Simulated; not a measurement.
# Y4Te3S, r2SCAN: a self-consistent calculation at fixed positions

Program: an electronic-structure code (development build), plane waves with its own PAW datasets. The cell is a crystal's, with a point defect. It was generated, and needn't be a real material.

## Input

Lengths are in Å, energies in eV and positions fractional. Keys for the starting density, mixing and convergence are left out.

```yaml
crystal:
  lattice:
    - [-3.009921, 2.888455, 5.858629]
    - [2.933838, -2.981401, 5.86706]
    - [2.987377, 2.950425, -0.042257]
  atoms:
    - { symbol: "Y", position: [0.259115, 0.23446, 0.999921] }
    - { symbol: "Y", position: [0.262915, 0.753804, 0.501473] }
    - { symbol: "Y", position: [0.765997, 0.236379, 0.472227] }
    - { symbol: "Y", position: [0.756923, 0.775119, 0.009804] }
    - { symbol: Te, position: [0.999494, 0.022024, 0.009587] }
    - { symbol: Te, position: [0.967435, 0.514791, 0.489271] }
    - { symbol: S, position: [0.492189, 0.025171, 0.549258] }
    - { symbol: Te, position: [0.496257, 0.512224, 0.005229] }
kpoints:
  mp_grid: { grid: [3, 3, 4], shift: [0.5, 0.0, 0.5] }
magnetization:
  spin_polarized: false
scf:
  occupations: { method: fermi_dirac }
  lower_state_search: "off"
hamiltonian:
  pseudopotentials: { kind: paw }
  xc: r2scan
basis:
  ecutwfc: 500
```

## Result

- Free energy: -37341.2731 eV per cell, -4667.6591 eV per atom (its zero depends on the PAW datasets)
- Energy extrapolated to zero smearing: -37341.2059 eV per cell
- Valence electrons: 98
- k-points at the start of the run: 18
- Spin: not polarised

Electrons near each atom are the smooth valence density's integral over a sphere (radii in Å: Y 1.40, Te 1.40, S 1.32). The spheres may overlap, only waves up to 11 Å⁻¹ are summed, and the values aren't ionic charges.

| Atom | Electrons |
|---|---|
| Y 1 | 8.92 |
| Y 2 | 8.92 |
| Y 3 | 9.04 |
| Y 4 | 8.95 |
| Te 5 | 14.51 |
| Te 6 | 14.41 |
| S 7 | 5.41 |
| Te 8 | 14.41 |

Long-wave Fourier components of the smooth valence density, as its integral over the cell times exp(-iG·r), in electrons:

| h k l | d, Å | Re | Im |
|---|---|---|---|
| 0 1 0 | 6.810 | -5.78 | -0.40 |
| 1 0 0 | 6.796 | 8.87 | 2.36 |
| 1 1 0 | 5.862 | 8.92 | -3.21 |
| 0 0 1 | 4.198 | 8.20 | -2.31 |
| 1 -1 0 | 4.176 | 8.34 | -0.01 |
| 1 0 -1 | 3.607 | -9.36 | 0.02 |
| 0 1 -1 | 3.576 | 8.95 | -2.61 |
| 0 1 1 | 3.571 | 7.74 | 0.05 |
| 1 2 0 | 3.543 | 5.31 | -0.13 |
| 1 0 1 | 3.537 | -5.77 | -4.37 |
| 2 1 0 | 3.537 | -8.82 | -4.40 |
| 1 1 -1 | 3.446 | 10.8 | 2.50 |
| 0 2 0 | 3.405 | 10.3 | -7.53 |
| 2 0 0 | 3.398 | 10.0 | 8.51 |

This state isn't known to be the ground state.
